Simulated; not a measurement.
# Au2Cl5Cs2, r2SCAN: a self-consistent calculation at fixed positions

Program: an electronic-structure code (development build), plane waves with its own PAW datasets. The cell is a crystal's, with a point defect. It was generated, and needn't be a real material.

## Input

Lengths are in Å, energies in eV and positions fractional. Keys for the starting density, mixing and convergence are left out.

```yaml
crystal:
  lattice:
    - [-0.06902, 7.260418, -0.090449]
    - [7.282055, -0.06902, 0.077406]
    - [3.550232, 3.661469, -5.346988]
  atoms:
    - { symbol: Au, position: [0.487321, 0.504125, 0.008747] }
    - { symbol: Cl, position: [0.763212, 0.764904, 0.453256] }
    - { symbol: Cs, position: [0.744881, 0.255365, 0.484434] }
    - { symbol: Cs, position: [0.223284, 0.742685, 0.523284] }
    - { symbol: Cl, position: [0.264133, 0.281094, 0.012945] }
    - { symbol: Cl, position: [0.297264, 0.728767, 0.994778] }
    - { symbol: Cl, position: [0.761234, 0.747508, 0.98148] }
    - { symbol: Cl, position: [0.718663, 0.265134, 0.006549] }
    - { symbol: Au, position: [0.008511, 0.011102, 0.985305] }
kpoints:
  mp_grid: { grid: [3, 3, 4], shift: [0.5, 0.0, 0.0] }
magnetization:
  spin_polarized: false
scf:
  occupations: { method: fermi_dirac }
  lower_state_search: "off"
hamiltonian:
  pseudopotentials: { kind: paw }
  xc: r2scan
total_charge: 1
basis:
  ecutwfc: 500
```

## Result

- Free energy: -43130.7993 eV per cell, -4792.3110 eV per atom (its zero depends on the PAW datasets)
- Energy extrapolated to zero smearing: -43130.7907 eV per cell
- Valence electrons: 90
- k-points at the start of the run: 19
- Spin: not polarised

Electrons near each atom are the smooth valence density's integral over a sphere (radii in Å: Au 1.40, Cl 1.28, Cs 1.40). The spheres may overlap, only waves up to 11 Å⁻¹ are summed, and the values aren't ionic charges.

| Atom | Electrons |
|---|---|
| Au 1 | 17.96 |
| Cl 2 | 6.15 |
| Cs 3 | 6.65 |
| Cs 4 | 6.66 |
| Cl 5 | 6.25 |
| Cl 6 | 6.33 |
| Cl 7 | 6.17 |
| Cl 8 | 6.17 |
| Au 9 | 17.53 |

Long-wave Fourier components of the smooth valence density, as its integral over the cell times exp(-iG·r), in electrons:

| h k l | d, Å | Re | Im |
|---|---|---|---|
| 0 1 0 | 6.074 | -2.54 | 5.44 |
| 1 0 1 | 6.072 | -1.76 | -5.40 |
| 0 1 1 | 5.957 | -3.96 | -4.08 |
| 1 0 0 | 5.935 | -1.53 | 4.15 |
| 0 0 1 | 5.338 | 36.9 | -0.71 |
| 1 -1 0 | 5.188 | 25.8 | 1.70 |
| 1 1 1 | 5.093 | 25.4 | 0.47 |
| 1 -1 1 | 3.782 | 32.0 | 2.24 |
| 1 1 2 | 3.690 | 31.7 | -0.51 |
| 1 1 0 | 3.680 | 30.8 | 2.04 |
| 1 -1 -1 | 3.662 | 31.1 | 3.86 |
| 0 2 1 | 3.640 | 22.6 | -0.63 |
| 2 0 1 | 3.629 | 22.7 | 5.26 |
| 1 0 2 | 3.227 | -5.88 | 5.54 |

This state isn't known to be the ground state.
